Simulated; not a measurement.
# LiY3B, r2SCAN: a self-consistent calculation at fixed positions

Program: an electronic-structure code (development build), plane waves with its own PAW datasets. The cell is a known structure type with other elements put in, then strained and with its atoms displaced. It was generated, and needn't be a real material.

## Input

Lengths are in Å, energies in eV and positions fractional. Keys for the starting density, mixing and convergence are left out.

```yaml
crystal:
  lattice:
    - [4.564062, 0.002546, 0.006668]
    - [0.002546, 4.575373, 0.014657]
    - [0.006668, 0.014657, 4.56747]
  atoms:
    - { symbol: Li, position: [0.985501, 0.99432, 0.997564] }
    - { symbol: "Y", position: [0.008347, 0.525221, 0.512932] }
    - { symbol: "Y", position: [0.488147, 0.991353, 0.532999] }
    - { symbol: "Y", position: [0.495063, 0.488624, 0.013774] }
    - { symbol: B, position: [0.48964, 0.517459, 0.51801] }
kpoints:
  mp_grid: { grid: [4, 4, 4], shift: [0.0, 0.0, 0.5] }
magnetization:
  spin_polarized: false
scf:
  occupations: { method: fermi_dirac }
  lower_state_search: "off"
hamiltonian:
  pseudopotentials: { kind: paw }
  xc: r2scan
basis:
  ecutwfc: 500
```

## Result

- Free energy: -11937.5840 eV per cell, -2387.5168 eV per atom (its zero depends on the PAW datasets)
- Energy extrapolated to zero smearing: -11937.4915 eV per cell
- Valence electrons: 39
- k-points at the start of the run: 32
- Spin: not polarised

Electrons near each atom are the smooth valence density's integral over a sphere (radii in Å: Li 1.40, Y 1.40, B 1.15). The spheres may overlap, only waves up to 11 Å⁻¹ are summed, and the values aren't ionic charges.

| Atom | Electrons |
|---|---|
| Li 1 | 2.83 |
| Y 2 | 9.28 |
| Y 3 | 9.29 |
| Y 4 | 9.26 |
| B 5 | 3.34 |

Long-wave Fourier components of the smooth valence density, as its integral over the cell times exp(-iG·r), in electrons:

| h k l | d, Å | Re | Im |
|---|---|---|---|
| 0 1 0 | 4.575 | -7.60 | 1.48 |
| 0 0 1 | 4.567 | -7.54 | 1.86 |
| 1 0 0 | 4.564 | -7.70 | -1.18 |
| 0 1 1 | 3.243 | -2.10 | -0.71 |
| 1 0 1 | 3.233 | -1.95 | 0.47 |
| 1 1 0 | 3.233 | -1.81 | 1.18 |
| 1 -1 0 | 3.229 | -1.95 | -0.46 |
| 1 0 -1 | 3.224 | -2.14 | 1.21 |
| 0 1 -1 | 3.222 | -1.68 | -2.73 |
| 1 1 1 | 2.647 | 13.8 | -1.13 |
| 1 -1 -1 | 2.640 | 13.8 | 1.72 |
| 1 -1 1 | 2.634 | 13.8 | -1.28 |
| 1 1 -1 | 2.631 | 13.5 | 1.84 |
| 0 2 0 | 2.288 | 13.2 | -0.43 |

This state isn't known to be the ground state.
